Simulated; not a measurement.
# GeLi, a composed functional: a self-consistent calculation at fixed positions

Program: an electronic-structure code (development build), plane waves with its own PAW datasets. The cell is a crystal's, with a point defect. It was generated, and needn't be a real material.

## Input

Lengths are in Å, energies in eV and positions fractional. Keys for the starting density, mixing and convergence are left out.

```yaml
crystal:
  lattice:
    - [0.13348, 2.948732, 3.000388]
    - [3.129489, 0.032388, 3.101479]
    - [3.093157, 3.013492, 0.068721]
  atoms:
    - { symbol: Ge, position: [0.474752, 0.50712, 0.508236] }
    - { symbol: Li, position: [0.74758, 0.751026, 0.760133] }
kpoints:
  mp_grid: { grid: [5, 5, 5], shift: [0.5, 0.0, 0.0] }
magnetization:
  spin_polarized: false
scf:
  occupations: { method: gaussian, width: 0.1644 }
  lower_state_search: "off"
hamiltonian:
  pseudopotentials: { kind: paw }
  xc: { exchange: rpw86, correlation: pbe }
basis:
  ecutwfc: 420
```

## Result

- Free energy: -4531.3096 eV per cell, -2265.6548 eV per atom (its zero depends on the PAW datasets)
- Energy extrapolated to zero smearing: -4531.2953 eV per cell
- Valence electrons: 17
- k-points at the start of the run: 63
- Spin: not polarised

Electrons near each atom are the smooth valence density's integral over a sphere (radii in Å: Ge 1.40, Li 1.40). The spheres may overlap, only waves up to 11 Å⁻¹ are summed, and the values aren't ionic charges.

| Atom | Electrons |
|---|---|
| Ge 1 | 12.58 |
| Li 2 | 2.74 |

Long-wave Fourier components of the smooth valence density, as its integral over the cell times exp(-iG·r), in electrons:

| h k l | d, Å | Re | Im |
|---|---|---|---|
| 1 1 1 | 3.561 | -10.6 | -2.62 |
| 0 1 0 | 3.511 | -10.4 | 2.42 |
| 0 0 1 | 3.458 | -10.2 | 2.46 |
| 1 0 0 | 3.359 | -10.0 | 0.29 |
| 0 1 1 | 3.040 | 7.79 | -0.81 |
| 1 1 0 | 3.013 | 7.72 | 1.09 |
| 1 0 1 | 2.964 | 7.66 | 1.13 |
| 1 2 1 | 2.203 | 9.44 | 0.04 |
| 1 1 2 | 2.158 | 9.29 | -0.10 |
| 0 1 -1 | 2.126 | 9.20 | 0.14 |
| 2 1 1 | 2.100 | 8.93 | 1.60 |
| 1 -1 0 | 2.088 | 8.91 | 1.56 |
| 1 0 -1 | 2.082 | 8.87 | 1.69 |
| 1 2 2 | 1.871 | -6.73 | 1.65 |

This state isn't known to be the ground state.
